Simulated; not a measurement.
# Ba2YbReO6, a composed functional: a self-consistent calculation at fixed positions

Program: an electronic-structure code (development build), plane waves with its own PAW datasets. The cell is strained, with displaced atoms. It was generated, and needn't be a real material.

## Input

Lengths are in Å, energies in eV and positions fractional. Keys for the starting density, mixing and convergence are left out.

```yaml
crystal:
  lattice:
    - [0.125131, 4.082619, 4.160662]
    - [4.252554, 0.045873, 4.239921]
    - [4.276782, 4.186105, 0.021645]
  atoms:
    - { symbol: Ba, position: [0.248416, 0.233398, 0.284139] }
    - { symbol: Ba, position: [0.695601, 0.703787, 0.755786] }
    - { symbol: Yb, position: [0.534548, 0.487363, 0.50227] }
    - { symbol: Re, position: [0.08336, 0.936641, 0.001164] }
    - { symbol: O, position: [0.779207, 0.146327, 0.308921] }
    - { symbol: O, position: [0.261433, 0.748279, 0.245876] }
    - { symbol: O, position: [0.223504, 0.830218, 0.720686] }
    - { symbol: O, position: [0.819416, 0.234491, 0.723381] }
    - { symbol: O, position: [0.218026, 0.26076, 0.772834] }
    - { symbol: O, position: [0.741624, 0.773492, 0.238222] }
kpoints:
  mp_grid: { grid: [4, 4, 4], shift: [0.5, 0.0, 0.5] }
magnetization:
  spin_polarized: false
scf:
  occupations: { method: fermi_dirac }
  lower_state_search: "off"
hamiltonian:
  pseudopotentials: { kind: paw }
  xc: { exchange: { pbe: 0.1, rpw86: 0.9 }, correlation: vwn5 }
basis:
  ecutwfc: 420
```

## Result

- Free energy: -40582.1388 eV per cell, -4058.2139 eV per atom (its zero depends on the PAW datasets)
- Energy extrapolated to zero smearing: -40582.0306 eV per cell
- Valence electrons: 95
- k-points at the start of the run: 32
- Spin: not polarised

Electrons near each atom are the smooth valence density's integral over a sphere (radii in Å: Ba 1.40, Yb 1.40, Re 1.40, O 0.95). The spheres may overlap, only waves up to 11 Å⁻¹ are summed, and the values aren't ionic charges.

| Atom | Electrons |
|---|---|
| Ba 1 | 7.46 |
| Ba 2 | 7.52 |
| Yb 3 | 22.48 |
| Re 4 | 14.61 |
| O 5 | 5.68 |
| O 6 | 5.89 |
| O 7 | 5.93 |
| O 8 | 5.77 |
| O 9 | 5.71 |
| O 10 | 5.73 |

Long-wave Fourier components of the smooth valence density, as the integral over the cell of the density times exp(-iG·r), in electrons:

| h k l | d, Å | Re | Im |
|---|---|---|---|
| 1 1 1 | 4.884 | -2.31 | 2.50 |
| 0 0 1 | 4.853 | -12.5 | 0.53 |
| 0 1 0 | 4.813 | -3.86 | 2.76 |
| 1 0 0 | 4.693 | -7.26 | -1.71 |
| 0 1 1 | 4.199 | 28.8 | 4.75 |
| 1 1 0 | 4.188 | 28.9 | -9.50 |
| 1 0 1 | 4.109 | 26.6 | -8.57 |
| 1 2 1 | 3.002 | 22.9 | 3.94 |
| 1 1 2 | 2.991 | 21.4 | -2.39 |
| 0 1 -1 | 2.955 | 17.8 | 8.87 |
| 1 0 -1 | 2.930 | 19.5 | -10.4 |
| 2 1 1 | 2.912 | 18.2 | -6.53 |
| 1 -1 0 | 2.885 | 20.2 | -5.63 |
| 1 2 2 | 2.566 | -14.8 | 2.62 |

This state isn't known to be the ground state.
